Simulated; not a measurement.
# TmPdCuSi2, r2SCAN: a self-consistent calculation at fixed positions

Program: an electronic-structure code (development build), plane waves with its own PAW datasets. The cell is a crystal's, with a point defect. It was generated, and needn't be a real material.

## Input

Lengths are in Å, energies in eV and positions fractional. Keys for the starting density, mixing and convergence are left out.

```yaml
crystal:
  lattice:
    - [-0.051415, 4.04244, 0.006467]
    - [4.134333, -0.051415, -0.032755]
    - [2.080952, 1.987715, -4.902939]
  atoms:
    - { symbol: Tm, position: [0.000527, 0.995902, 0.040515] }
    - { symbol: Pd, position: [0.659072, 0.234033, 0.511169] }
    - { symbol: Cu, position: [0.272369, 0.769258, 0.478178] }
    - { symbol: Si, position: [0.339133, 0.3462, 0.26202] }
    - { symbol: Si, position: [0.600694, 0.557465, 0.748537] }
kpoints:
  mp_grid: { grid: [5, 5, 4], shift: [0.5, 0.0, 0.0] }
magnetization:
  spin_polarized: false
scf:
  occupations: { method: fermi_dirac }
  lower_state_search: standard
hamiltonian:
  pseudopotentials: { kind: paw }
  xc: r2scan
basis:
  ecutwfc: 500
```

## Result

- Free energy: -27819.4922 eV per cell, -5563.8984 eV per atom (its zero depends on the PAW datasets)
- Energy extrapolated to zero smearing: -27819.3221 eV per cell
- Valence electrons: 68
- k-points at the start of the run: 51
- Spin: not polarised

Electrons near each atom are the smooth valence density's integral over a sphere (radii in Å: Tm 1.40, Pd 1.40, Cu 1.40, Si 1.40). The spheres may overlap, only waves up to 11 Å⁻¹ are summed, and the values aren't ionic charges.

| Atom | Electrons |
|---|---|
| Tm 1 | 20.85 |
| Pd 2 | 17.92 |
| Cu 3 | 18.98 |
| Si 4 | 3.95 |
| Si 5 | 3.74 |

Long-wave Fourier components of the smooth valence density, as its integral over the cell times exp(-iG·r), in electrons:

| h k l | d, Å | Re | Im |
|---|---|---|---|
| 0 0 1 | 4.889 | -13.4 | -6.18 |
| 0 1 1 | 3.829 | 15.1 | -7.00 |
| 0 1 0 | 3.785 | 18.3 | 1.88 |
| 1 0 0 | 3.739 | 5.67 | -4.95 |
| 1 0 1 | 3.731 | 21.1 | -0.86 |
| 1 -1 0 | 2.926 | -7.12 | -5.66 |
| 1 1 1 | 2.854 | -6.91 | -7.26 |
| 0 1 2 | 2.579 | 11.2 | -3.23 |
| 1 0 -1 | 2.541 | 24.3 | 8.57 |
| 0 1 -1 | 2.540 | 9.18 | 1.11 |
| 1 0 2 | 2.534 | 10.7 | -11.0 |
| 1 -1 -1 | 2.526 | 35.2 | 6.28 |
| 1 -1 1 | 2.496 | 35.7 | 1.50 |
| 1 1 2 | 2.474 | 33.7 | -1.49 |

This state isn't known to be the ground state.
